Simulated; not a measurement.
# La3SSi, r2SCAN: a self-consistent calculation at fixed positions

Program: an electronic-structure code (development build), plane waves with its own PAW datasets. The cell is a known structure type with other elements put in, at an estimated volume. It was generated, and needn't be a real material.

## Input

Lengths are in Å, energies in eV and positions fractional. Keys for the starting density, mixing and convergence are left out.

```yaml
crystal:
  lattice:
    - [5.114389, 0.0, 0.0]
    - [0.0, 5.114389, 0.0]
    - [0.0, 0.0, 5.114389]
  atoms:
    - { symbol: La, position: [0.5, 0.5, 0.0] }
    - { symbol: La, position: [0.0, 0.5, 0.5] }
    - { symbol: La, position: [0.5, 0.0, 0.5] }
    - { symbol: S, position: [0.5, 0.5, 0.5] }
    - { symbol: Si, position: [0.0, 0.0, 0.0] }
kpoints:
  mp_grid: { grid: [4, 4, 4], shift: [0.0, 0.0, 0.0] }
magnetization:
  spin_polarized: false
scf:
  occupations: { method: methfessel_paxton, width: 0.1148 }
  lower_state_search: "off"
hamiltonian:
  pseudopotentials: { kind: paw }
  xc: r2scan
basis:
  ecutwfc: 500
```

## Result

- Free energy: -20342.2616 eV per cell, -4068.4523 eV per atom (its zero depends on the PAW datasets)
- Energy extrapolated to zero smearing: -20342.2598 eV per cell
- Valence electrons: 43
- k-points at the start of the run: 10
- Spin: not polarised

Electrons near each atom are the smooth valence density's integral over a sphere (radii in Å: La 1.40, S 1.32, Si 1.40). The spheres may overlap, only waves up to 11 Å⁻¹ are summed, and the values aren't ionic charges.

| Atom | Electrons |
|---|---|
| La 1 | 8.42 |
| La 2 | 8.42 |
| La 3 | 8.42 |
| S 4 | 6.14 |
| Si 5 | 2.94 |

Long-wave Fourier components of the smooth valence density, as its integral over the cell times exp(-iG·r), in electrons:

| h k l | d, Å | Re | Im |
|---|---|---|---|
| 0 0 1 | 5.114 | -9.37 | 0.00 |
| 0 1 0 | 5.114 | -9.37 | 0.00 |
| 1 0 0 | 5.114 | -9.37 | 0.00 |
| 1 1 1 | 2.953 | 9.99 | 0.00 |
| 1 1 -1 | 2.953 | 9.99 | 0.00 |
| 1 -1 1 | 2.953 | 9.99 | 0.00 |
| 1 -1 -1 | 2.953 | 9.99 | 0.00 |
| 0 0 2 | 2.557 | 11.1 | 0.00 |
| 0 2 0 | 2.557 | 11.1 | 0.00 |
| 2 0 0 | 2.557 | 11.1 | 0.00 |
| 0 1 2 | 2.287 | -3.44 | 0.00 |
| 0 1 -2 | 2.287 | -3.44 | 0.00 |
| 0 2 1 | 2.287 | -3.44 | 0.00 |
| 0 2 -1 | 2.287 | -3.44 | 0.00 |

This state isn't known to be the ground state.
